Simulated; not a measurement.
# ZnBa, BLYP: a self-consistent calculation at fixed positions

Program: an electronic-structure code (development build), plane waves with its own PAW datasets. The cell is a known structure type with other elements put in, at an estimated volume, with no exact symmetry. It was generated, and needn't be a real material.

## Input

Lengths are in Å, energies in eV and positions fractional. Keys for the starting density, mixing and convergence are left out.

```yaml
crystal:
  lattice:
    - [0.06844508, 3.03178835, 3.03980125]
    - [3.09564993, 0.04392417, 3.06432215]
    - [3.06102754, 3.02168687, 0.07854656]
  atoms:
    - { symbol: Zn, position: [0.44991, 0.50187, 0.456274] }
    - { symbol: Ba, position: [0.047785, 0.93358, 0.9855] }
kpoints:
  mp_grid: { grid: [5, 5, 5], shift: [0.0, 0.0, 0.5] }
magnetization:
  spin_polarized: false
scf:
  occupations: { method: fermi_dirac }
  lower_state_search: "off"
hamiltonian:
  pseudopotentials: { kind: paw }
  xc: blyp
basis:
  ecutwfc: 420
```

## Result

- Free energy: -9295.6189 eV per cell, -4647.8095 eV per atom (its zero depends on the PAW datasets)
- Energy extrapolated to zero smearing: -9295.5842 eV per cell
- Valence electrons: 22
- k-points at the start of the run: 63
- Spin: not polarised

Electrons near each atom are the smooth valence density's integral over a sphere (radii in Å: Zn 1.40, Ba 1.40). The spheres may overlap, only waves up to 11 Å⁻¹ are summed, and the values aren't ionic charges.

| Atom | Electrons |
|---|---|
| Zn 1 | 11.40 |
| Ba 2 | 7.55 |

Long-wave Fourier components of the smooth valence density, as its integral over the cell times exp(-iG·r), in electrons:

| h k l | d, Å | Re | Im |
|---|---|---|---|
| 1 1 1 | 3.561 | -3.32 | -4.13 |
| 0 1 0 | 3.492 | -5.14 | 1.90 |
| 1 0 0 | 3.456 | -4.52 | -4.11 |
| 0 0 1 | 3.440 | -4.45 | -2.08 |
| 0 1 1 | 3.043 | 11.3 | 3.90 |
| 1 1 0 | 3.011 | 11.5 | 2.94 |
| 1 0 1 | 3.004 | 10.4 | 4.07 |
| 1 2 1 | 2.177 | 6.90 | 4.48 |
| 1 1 2 | 2.149 | 5.74 | 5.47 |
| 2 1 1 | 2.146 | 5.57 | 5.10 |
| 1 -1 0 | 2.126 | 7.30 | 1.28 |
| 0 1 -1 | 2.108 | 7.55 | -1.47 |
| 1 0 -1 | 2.105 | 7.75 | -0.21 |
| 1 2 2 | 1.857 | -3.52 | -4.04 |

This state isn't known to be the ground state.
